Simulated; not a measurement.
# In6Tb2, PBE: a self-consistent calculation at fixed positions

Program: an electronic-structure code (development build), plane waves with its own PAW datasets. The cell matches entry 2310952 of the Crystallography Open Database, at 1.045 times its volume per atom.

## Input

Lengths are in Å, energies in eV and positions fractional. Keys for the starting density, mixing and convergence are left out.

```yaml
crystal:
  lattice:
    - [4.65727245, 0.0, 4.65727245]
    - [0.0, 4.65727245, 0.0]
    - [4.65727245, 0.0, -4.65727245]
  atoms:
    - { symbol: In, position: [0.25, 0.5, 0.75] }
    - { symbol: In, position: [0.75, 0.5, 0.25] }
    - { symbol: In, position: [0.0, 0.0, 0.5] }
    - { symbol: In, position: [0.5, 0.0, 0.0] }
    - { symbol: In, position: [0.25, 0.5, 0.25] }
    - { symbol: In, position: [0.75, 0.5, 0.75] }
    - { symbol: Tb, position: [0.0, 0.0, 0.0], spin: 6.0 }
    - { symbol: Tb, position: [0.5, 0.0, 0.5], spin: -6.0 }
kpoints:
  mp_grid: { grid: [3, 4, 3], shift: [0.0, 0.5, 0.0] }
magnetization:
  spin_polarized: true
scf:
  occupations: { method: fermi_dirac, width: 0.0409 }
hamiltonian:
  pseudopotentials: { kind: paw }
  xc: pbe
basis:
  ecutwfc: 420
```

## Result

- Free energy: -53477.8996 eV per cell, -6684.7375 eV per atom (its zero depends on the PAW datasets)
- Energy extrapolated to zero smearing: -53477.8663 eV per cell
- Valence electrons: 116
- k-points at the start of the run: 18 (the crystal's symmetry wasn't imposed)
- Spin: collinear
- Total spin moment of the cell: about 0.0 μB

Electrons near each atom are the smooth valence density's integral over a sphere (radii in Å: In 1.40, Tb 1.40). The spheres may overlap, only waves up to 11 Å⁻¹ are summed, and the values aren't ionic charges. The spin moments are the program's own, from other spheres that don't overlap.

| Atom | Electrons | Spin moment, μB |
|---|---|---|
| In 1 | 11.45 | 0.00 |
| In 2 | 11.45 | 0.00 |
| In 3 | 11.46 | 0.00 |
| In 4 | 11.46 | 0.00 |
| In 5 | 11.46 | 0.00 |
| In 6 | 11.46 | 0.00 |
| Tb 7 | 16.77 | 5.88 |
| Tb 8 | 16.77 | -5.88 |

Long-wave Fourier components of the smooth valence density, as its integral over the cell times exp(-iG·r), in electrons:

| h k l | d, Å | Re | Im |
|---|---|---|---|
| 0 1 0 | 4.657 | 9.70 | 0.00 |
| 1 0 1 | 4.657 | 9.72 | 0.00 |
| 1 0 -1 | 4.657 | 9.72 | 0.00 |
| 0 0 2 | 3.293 | 8.22 | 0.00 |
| 1 1 1 | 3.293 | 8.19 | 0.00 |
| 1 1 -1 | 3.293 | 8.19 | 0.00 |
| 1 -1 1 | 3.293 | 8.19 | 0.00 |
| 1 -1 -1 | 3.293 | 8.19 | 0.00 |
| 2 0 0 | 3.293 | 8.22 | 0.00 |
| 0 1 2 | 2.689 | 61.7 | 0.00 |
| 0 1 -2 | 2.689 | 61.7 | 0.00 |
| 2 1 0 | 2.689 | 61.7 | 0.00 |
| 2 -1 0 | 2.689 | 61.7 | 0.00 |
| 0 2 0 | 2.329 | 52.9 | 0.00 |

This state isn't known to be the ground state. An open f shell has many self-consistent states, and a run often ends in a higher one.
